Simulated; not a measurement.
# S2TlCo2, PBE: a self-consistent calculation at fixed positions

Program: an electronic-structure code (development build), plane waves with its own PAW datasets. The cell matches entry 1524706 of the Crystallography Open Database, at 0.977 times its volume per atom.

## Input

Lengths are in Å, energies in eV and positions fractional. Keys for the starting density, mixing and convergence are left out.

```yaml
crystal:
  lattice:
    - [0.0, 3.712575, 0.0]
    - [3.712575, 0.0, 0.0]
    - [1.856288, 1.856288, -6.428779]
  atoms:
    - { symbol: S, position: [0.3474, 0.3474, 0.3052] }
    - { symbol: S, position: [0.6526, 0.6526, 0.6948] }
    - { symbol: Tl, position: [0.0, 0.0, 0.0] }
    - { symbol: Co, position: [0.75, 0.25, 0.5] }
    - { symbol: Co, position: [0.25, 0.75, 0.5] }
kpoints:
  mp_grid: { grid: [5, 5, 3], shift: [0.0, 0.0, 0.5] }
magnetization:
  spin_polarized: false
scf:
  occupations: { method: fermi_dirac }
  lower_state_search: "off"
hamiltonian:
  pseudopotentials: { kind: paw }
  xc: pbe
basis:
  ecutwfc: 420
```

## Result

- Free energy: -23502.2730 eV per cell, -4700.4546 eV per atom (its zero depends on the PAW datasets)
- Energy extrapolated to zero smearing: -23502.1732 eV per cell
- Valence electrons: 59
- k-points at the start of the run: 24
- Spin: not polarised

Electrons near each atom are the smooth valence density's integral over a sphere (radii in Å: S 1.32, Tl 1.40, Co 1.39). The spheres may overlap, only waves up to 11 Å⁻¹ are summed, and the values aren't ionic charges.

| Atom | Electrons |
|---|---|
| S 1 | 5.57 |
| S 2 | 5.57 |
| Tl 3 | 11.18 |
| Co 4 | 17.13 |
| Co 5 | 17.13 |

Long-wave Fourier components of the smooth valence density, as its integral over the cell times exp(-iG·r), in electrons:

| h k l | d, Å | Re | Im |
|---|---|---|---|
| 0 0 1 | 6.429 | -23.9 | 0.00 |
| 0 1 0 | 3.567 | 4.28 | 0.00 |
| 0 1 1 | 3.567 | 4.28 | 0.00 |
| 1 0 0 | 3.567 | 4.28 | 0.00 |
| 1 0 1 | 3.567 | 4.28 | 0.00 |
| 0 0 2 | 3.214 | 29.0 | 0.00 |
| 0 1 -1 | 2.806 | 10.8 | 0.00 |
| 1 0 2 | 2.806 | 10.8 | 0.00 |
| 1 0 -1 | 2.806 | 10.8 | 0.00 |
| 0 1 2 | 2.806 | 10.8 | 0.00 |
| 1 1 1 | 2.625 | -13.5 | 0.00 |
| 1 -1 0 | 2.625 | -13.5 | 0.00 |
| 1 1 0 | 2.430 | 26.5 | 0.00 |
| 1 1 2 | 2.430 | 26.5 | 0.00 |

This state isn't known to be the ground state.
